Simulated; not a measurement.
# AuTb2Si4Al6, PBE: a self-consistent calculation at fixed positions

Program: an electronic-structure code (development build), plane waves with its own PAW datasets. The cell is a slab in vacuum. It was generated, and needn't be a real material.

## Input

Lengths are in Å, energies in eV and positions fractional. Keys for the starting density, mixing and convergence are left out.

```yaml
crystal:
  lattice:
    - [4.222456, 0.0, 0.0]
    - [-0.039519, 17.718322, 0.0]
    - [0.0, 0.0, 11.773767]
  atoms:
    - { symbol: Au, position: [0.487567, 0.945586, 0.244981] }
    - { symbol: Tb, position: [0.39037, 0.26317, 0.17785] }
    - { symbol: Tb, position: [0.960002, 0.703389, 0.011713] }
    - { symbol: Si, position: [0.894012, 0.36644, 0.106637] }
    - { symbol: Si, position: [0.400092, 0.591305, 0.07864] }
    - { symbol: Al, position: [0.899233, 0.011452, 0.176806] }
    - { symbol: Al, position: [0.537078, 0.942302, 0.048619] }
    - { symbol: Al, position: [0.470911, 0.447333, 0.02352] }
    - { symbol: Al, position: [0.99932, 0.553911, 0.180465] }
    - { symbol: Si, position: [0.875557, 0.147968, 0.257915] }
    - { symbol: Si, position: [0.944464, 0.741548, 0.264635] }
    - { symbol: Al, position: [0.902417, 0.147293, 0.007428] }
    - { symbol: Al, position: [0.467954, 0.826319, 0.204035] }
kpoints:
  mp_grid: { grid: [4, 1, 1], shift: [0.5, 0.0, 0.0] }
magnetization:
  spin_polarized: false
scf:
  occupations: { method: fermi_dirac }
  lower_state_search: "off"
hamiltonian:
  pseudopotentials: { kind: paw }
  xc: pbe
basis:
  ecutwfc: 420
```

## Result

- Free energy: -38783.7564 eV per cell, -2983.3659 eV per atom (its zero depends on the PAW datasets)
- Energy extrapolated to zero smearing: -38782.7665 eV per cell
- Valence electrons: 91
- k-points at the start of the run: 2
- Spin: not polarised

Electrons near each atom are the smooth valence density's integral over a sphere (radii in Å: Au 1.40, Tb 1.40, Si 1.40, Al 1.40). The spheres may overlap, only waves up to 11 Å⁻¹ are summed, and the values aren't ionic charges.

| Atom | Electrons |
|---|---|
| Au 1 | 18.19 |
| Tb 2 | 16.80 |
| Tb 3 | 16.82 |
| Si 4 | 3.07 |
| Si 5 | 3.33 |
| Al 6 | 2.30 |
| Al 7 | 2.06 |
| Al 8 | 1.78 |
| Al 9 | 1.92 |
| Si 10 | 2.93 |
| Si 11 | 2.88 |
| Al 12 | 1.59 |
| Al 13 | 2.34 |

Long-wave Fourier components of the smooth valence density, as its integral over the cell times exp(-iG·r), in electrons:

| h k l | d, Å | Re | Im |
|---|---|---|---|
| 0 1 0 | 17.718 | 10.2 | 6.56 |
| 0 0 1 | 11.774 | 43.3 | -56.4 |
| 0 1 1 | 9.806 | -13.7 | -8.28 |
| 0 1 -1 | 9.806 | -2.39 | 23.7 |
| 0 2 0 | 8.859 | -15.4 | 1.90 |
| 0 2 1 | 7.079 | -5.01 | -3.68 |
| 0 2 -1 | 7.079 | -26.2 | -10.6 |
| 0 3 0 | 5.906 | 22.5 | 17.2 |
| 0 0 2 | 5.887 | -12.6 | -27.1 |
| 0 1 2 | 5.587 | -31.9 | 19.8 |
| 0 1 -2 | 5.587 | -12.9 | 12.7 |
| 0 3 1 | 5.279 | 38.4 | -12.6 |
| 0 3 -1 | 5.279 | -9.67 | 9.74 |
| 0 2 2 | 4.903 | -8.22 | -8.58 |

This state isn't known to be the ground state.
